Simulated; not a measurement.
# SeNOH3, PBE: a self-consistent calculation at fixed positions

Program: an electronic-structure code (development build), plane waves with its own PAW datasets. The system is an isolated atom, molecule or cluster in a periodic box.

## Input

Lengths are in Å, energies in eV and positions fractional. Keys for the starting density, mixing and convergence are left out.

```yaml
crystal:
  lattice:
    - [13.065365, 0.0, 0.0]
    - [0.0, 12.027512, 0.0]
    - [0.0, 0.0, 12.613113]
  atoms:
    - { symbol: Se, position: [0.430312618, 0.426317776, 0.426043037] }
    - { symbol: "N", position: [0.570053041, 0.463963205, 0.468851251] }
    - { symbol: O, position: [0.563262607, 0.573682224, 0.510676915] }
    - { symbol: H, position: [0.392453038, 0.54972611, 0.407001725] }
    - { symbol: H, position: [0.607546962, 0.476421665, 0.406524703] }
    - { symbol: H, position: [0.558556052, 0.568751363, 0.593475297] }
kpoints:
  mp_grid: { grid: [1, 1, 1], shift: [0.0, 0.0, 0.0] }
magnetization:
  spin_polarized: false
scf:
  occupations: { method: gaussian, width: 0.0948 }
  lower_state_search: "off"
hamiltonian:
  pseudopotentials: { kind: paw }
  xc: pbe
basis:
  ecutwfc: 420
```

## Result

- Free energy: -6465.0416 eV per cell, -1077.5069 eV per atom (its zero depends on the PAW datasets)
- Energy extrapolated to zero smearing: -6465.0416 eV per cell
- Valence electrons: 30
- k-points at the start of the run: 1
- Spin: not polarised

Electrons near each atom are the smooth valence density's integral over a sphere (radii in Å: Se 1.40, N 1.02, O 0.95, H 0.66). The spheres may overlap, only waves up to 11 Å⁻¹ are summed, and the values aren't ionic charges.

| Atom | Electrons |
|---|---|
| Se 1 | 15.11 |
| N 2 | 5.31 |
| O 3 | 5.85 |
| H 4 | 0.63 |
| H 5 | 1.14 |
| H 6 | 0.86 |

Long-wave Fourier components of the smooth valence density, as its integral over the cell times exp(-iG·r), in electrons:

| h k l | d, Å | Re | Im |
|---|---|---|---|
| 1 0 0 | 13.065 | -26.4 | -1.94 |
| 0 0 1 | 12.613 | -27.0 | -8.08 |
| 0 1 0 | 12.027 | -26.6 | -4.91 |
| 1 0 1 | 9.075 | 21.0 | 8.27 |
| 1 0 -1 | 9.075 | 26.7 | -5.81 |
| 1 1 0 | 8.849 | 20.1 | 5.80 |
| 1 -1 0 | 8.849 | 26.8 | -2.79 |
| 0 1 1 | 8.704 | 20.5 | 11.2 |
| 0 1 -1 | 8.704 | 27.5 | -3.08 |
| 1 1 1 | 7.244 | -12.7 | -9.78 |
| 1 1 -1 | 7.244 | -23.8 | 0.84 |
| 1 -1 1 | 7.244 | -24.8 | -4.50 |
| 1 -1 -1 | 7.244 | -23.4 | 9.81 |
| 2 0 0 | 6.533 | 17.2 | 3.16 |

This state isn't known to be the ground state.
